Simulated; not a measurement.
# FeF2N2H4, LDA +U: a self-consistent calculation at fixed positions

Program: an electronic-structure code (development build), plane waves with its own PAW datasets. The cell is a known structure type with other elements put in, at an estimated volume. It was generated, and needn't be a real material.

## Input

Lengths are in Å, energies in eV and positions fractional. Keys for the starting density, mixing and convergence are left out.

```yaml
crystal:
  lattice:
    - [0.0, 3.122508, 0.0]
    - [5.138819, -1.561254, 0.0]
    - [1.31212, 0.0, -4.663972]
  atoms:
    - { symbol: Fe, position: [0.0, 0.0, 0.0] }
    - { symbol: F, position: [0.8812, 0.7624, 0.7537] }
    - { symbol: F, position: [0.1188, 0.2376, 0.2463] }
    - { symbol: "N", position: [0.6067, 0.2134, 0.7706] }
    - { symbol: "N", position: [0.3933, 0.7866, 0.2294] }
    - { symbol: H, position: [0.61, 0.22, 0.566] }
    - { symbol: H, position: [0.39, 0.78, 0.434] }
    - { symbol: H, position: [0.701, 0.402, 0.7762] }
    - { symbol: H, position: [0.299, 0.598, 0.2238] }
kpoints:
  mp_grid: { grid: [6, 4, 4], shift: [0.0, 0.0, 0.0] }
magnetization:
  spin_polarized: true
scf:
  occupations: { method: fermi_dirac }
hamiltonian:
  pseudopotentials: { kind: paw }
  xc: lda
  hubbard:
    projectors: all-electron-ortho-atomic
    sites: [{ species: Fe, l: d, u_eff: 7.0 }]
    double_counting: amf
basis:
  ecutwfc: 420
```

## Result

- Free energy: -6821.9266 eV per cell, -757.9918 eV per atom (its zero depends on the PAW datasets)
- Energy extrapolated to zero smearing: -6821.9266 eV per cell
- Valence electrons: 44
- k-points at the start of the run: 52
- Spin: collinear, with every site's spin moment under 0.01 μB

Electrons near each atom are the smooth valence density's integral over a sphere (radii in Å: Fe 1.40, F 0.96, N 1.02, H 0.66). The spheres may overlap, only waves up to 11 Å⁻¹ are summed, and the values aren't ionic charges.

| Atom | Electrons |
|---|---|
| Fe 1 | 16.03 |
| F 2 | 6.65 |
| F 3 | 6.65 |
| N 4 | 5.30 |
| N 5 | 5.30 |
| H 6 | 1.00 |
| H 7 | 1.00 |
| H 8 | 1.02 |
| H 9 | 1.02 |

Eigenvalues of the Hubbard occupation matrices (spin up; spin down):

- Fe 1 3d: 0.05 0.36 0.59 1.00 1.00; 0.06 0.36 0.59 1.00 1.00

Long-wave Fourier components of the smooth valence density, as its integral over the cell times exp(-iG·r), in electrons:

| h k l | d, Å | Re | Im |
|---|---|---|---|
| 0 1 0 | 4.947 | 15.7 | 0.00 |
| 0 0 1 | 4.664 | 13.8 | 0.00 |
| 0 1 1 | 3.973 | 9.41 | 0.00 |
| 0 1 -1 | 3.011 | 14.2 | 0.00 |
| 1 0 0 | 2.978 | 12.5 | 0.00 |
| 1 -1 0 | 2.978 | 12.5 | 0.00 |
| 1 0 1 | 2.608 | -1.31 | 0.00 |
| 1 -1 -1 | 2.608 | -1.31 | 0.00 |
| 0 2 1 | 2.481 | 10.2 | 0.00 |
| 0 2 0 | 2.473 | -5.34 | 0.00 |
| 1 0 -1 | 2.422 | 20.8 | 0.00 |
| 1 -1 1 | 2.422 | 20.8 | 0.00 |
| 0 1 2 | 2.372 | 8.89 | 0.00 |
| 0 0 2 | 2.332 | -5.09 | 0.00 |

This state isn't known to be the ground state.
